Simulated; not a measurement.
# SbMn2Na3O6, PBEsol: a self-consistent calculation at fixed positions

Program: an electronic-structure code (development build), plane waves with its own PAW datasets. The cell is strained, with displaced atoms. It was generated, and needn't be a real material.

## Input

Lengths are in Å, energies in eV and positions fractional. Keys for the starting density, mixing and convergence are left out.

```yaml
crystal:
  lattice:
    - [2.822105, 4.811364, 0.050282]
    - [2.663315, -4.719448, 0.250268]
    - [1.560759, 0.144979, -5.164698]
  atoms:
    - { symbol: Sb, position: [0.994685, 0.994754, 0.994406] }
    - { symbol: Mn, position: [0.653947, 0.320507, 0.00068] }
    - { symbol: Mn, position: [0.327879, 0.679632, 0.00617] }
    - { symbol: Na, position: [0.499101, 0.512813, 0.487283] }
    - { symbol: Na, position: [0.825593, 0.155998, 0.492364] }
    - { symbol: Na, position: [0.160476, 0.831235, 0.507582] }
    - { symbol: O, position: [0.62797, 0.931416, 0.215845] }
    - { symbol: O, position: [0.054487, 0.382527, 0.790962] }
    - { symbol: O, position: [0.360853, 0.0494, 0.800336] }
    - { symbol: O, position: [0.943196, 0.641431, 0.196432] }
    - { symbol: O, position: [0.768031, 0.782673, 0.796813] }
    - { symbol: O, position: [0.229192, 0.229654, 0.214436] }
kpoints:
  mp_grid: { grid: [4, 4, 4], shift: [0.0, 0.0, 0.0] }
magnetization:
  spin_polarized: false
scf:
  occupations: { method: fermi_dirac }
  lower_state_search: "off"
hamiltonian:
  pseudopotentials: { kind: paw }
  xc: pbesol
basis:
  ecutwfc: 420
```

## Result

- Free energy: -21936.6909 eV per cell, -1828.0576 eV per atom (its zero depends on the PAW datasets)
- Energy extrapolated to zero smearing: -21936.5084 eV per cell
- Valence electrons: 108
- k-points at the start of the run: 36
- Spin: not polarised

Electrons near each atom are the smooth valence density's integral over a sphere (radii in Å: Sb 1.40, Mn 1.40, Na 1.40, O 0.95). The spheres may overlap, only waves up to 11 Å⁻¹ are summed, and the values aren't ionic charges.

| Atom | Electrons |
|---|---|
| Sb 1 | 14.29 |
| Mn 2 | 14.36 |
| Mn 3 | 14.44 |
| Na 4 | 8.44 |
| Na 5 | 8.63 |
| Na 6 | 8.59 |
| O 7 | 5.67 |
| O 8 | 5.62 |
| O 9 | 5.69 |
| O 10 | 5.68 |
| O 11 | 5.79 |
| O 12 | 5.68 |

Long-wave Fourier components of the smooth valence density, as its integral over the cell times exp(-iG·r), in electrons:

| h k l | d, Å | Re | Im |
|---|---|---|---|
| 0 0 1 | 5.238 | 23.3 | -0.92 |
| 1 -1 0 | 4.760 | 0.58 | 0.12 |
| 1 0 0 | 4.697 | 2.57 | -0.24 |
| 0 1 0 | 4.615 | 5.43 | 2.40 |
| 1 0 1 | 3.981 | 0.65 | 1.08 |
| 0 1 1 | 3.825 | 1.49 | 1.12 |
| 1 -1 1 | 3.605 | -1.55 | -3.04 |
| 1 -1 -1 | 3.446 | -3.13 | -1.05 |
| 0 1 -1 | 3.188 | -0.21 | -0.77 |
| 1 0 -1 | 3.155 | -1.73 | -1.98 |
| 2 -1 0 | 2.752 | 4.74 | 1.30 |
| 1 -2 0 | 2.703 | 6.80 | -0.12 |
| 1 1 0 | 2.668 | 23.4 | 2.27 |
| 1 1 1 | 2.643 | 6.78 | 0.69 |

This state isn't known to be the ground state.
